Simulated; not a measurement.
# Br4Rb2I2Pd, BLYP: a self-consistent calculation at fixed positions

Program: an electronic-structure code (development build), plane waves with its own PAW datasets. The cell matches entry 1535202 of the Crystallography Open Database, at 0.987 times its volume per atom.

## Input

Lengths are in Å, energies in eV and positions fractional. Keys for the starting density, mixing and convergence are left out.

```yaml
crystal:
  lattice:
    - [-4.185939, 4.185939, 4.491053]
    - [4.185939, -4.185939, 4.491053]
    - [4.185939, 4.185939, -4.491053]
  atoms:
    - { symbol: Br, position: [0.2043, 0.2043, 0.4086] }
    - { symbol: Br, position: [0.2043, 0.7957, 0.0] }
    - { symbol: Br, position: [0.7957, 0.7957, 0.5914] }
    - { symbol: Br, position: [0.7957, 0.2043, 0.0] }
    - { symbol: Rb, position: [0.25, 0.75, 0.5] }
    - { symbol: Rb, position: [0.75, 0.25, 0.5] }
    - { symbol: I, position: [0.3473, 0.3473, 0.0] }
    - { symbol: I, position: [0.6527, 0.6527, 0.0] }
    - { symbol: Pd, position: [0.0, 0.0, 0.0] }
kpoints:
  mp_grid: { grid: [3, 3, 3], shift: [0.0, 0.0, 0.0] }
magnetization:
  spin_polarized: false
scf:
  occupations: { method: fermi_dirac, width: 0.0119 }
  lower_state_search: "off"
hamiltonian:
  pseudopotentials: { kind: paw }
  xc: blyp
basis:
  ecutwfc: 420
```

## Result

- Free energy: -39795.5509 eV per cell, -4421.7279 eV per atom (its zero depends on the PAW datasets)
- Energy extrapolated to zero smearing: -39795.5509 eV per cell
- Valence electrons: 98
- k-points at the start of the run: 6
- Spin: not polarised

Electrons near each atom are the smooth valence density's integral over a sphere (radii in Å: Br 1.40, Rb 1.40, I 1.40, Pd 1.40). The spheres may overlap, only waves up to 11 Å⁻¹ are summed, and the values aren't ionic charges.

| Atom | Electrons |
|---|---|
| Br 1 | 6.12 |
| Br 2 | 6.12 |
| Br 3 | 6.12 |
| Br 4 | 6.12 |
| Rb 5 | 7.42 |
| Rb 6 | 7.42 |
| I 7 | 15.06 |
| I 8 | 15.06 |
| Pd 9 | 17.41 |

Long-wave Fourier components of the smooth valence density, as its integral over the cell times exp(-iG·r), in electrons:

| h k l | d, Å | Re | Im |
|---|---|---|---|
| 0 1 0 | 6.124 | 5.55 | 0.00 |
| 0 1 -1 | 6.124 | 5.55 | 0.00 |
| 1 0 0 | 6.124 | 5.55 | 0.00 |
| 1 0 -1 | 6.124 | 5.55 | 0.00 |
| 0 0 1 | 5.920 | 32.8 | 0.00 |
| 1 -1 0 | 5.920 | 32.8 | 0.00 |
| 1 1 -1 | 4.491 | 12.4 | 0.00 |
| 1 -1 1 | 4.186 | 35.7 | 0.00 |
| 1 -1 -1 | 4.186 | 35.7 | 0.00 |
| 0 2 -1 | 3.578 | 16.3 | 0.00 |
| 1 1 0 | 3.578 | 16.3 | 0.00 |
| 1 1 -2 | 3.578 | 16.3 | 0.00 |
| 2 0 -1 | 3.578 | 16.3 | 0.00 |
| 0 1 1 | 3.456 | -3.64 | 0.00 |

This state isn't known to be the ground state.
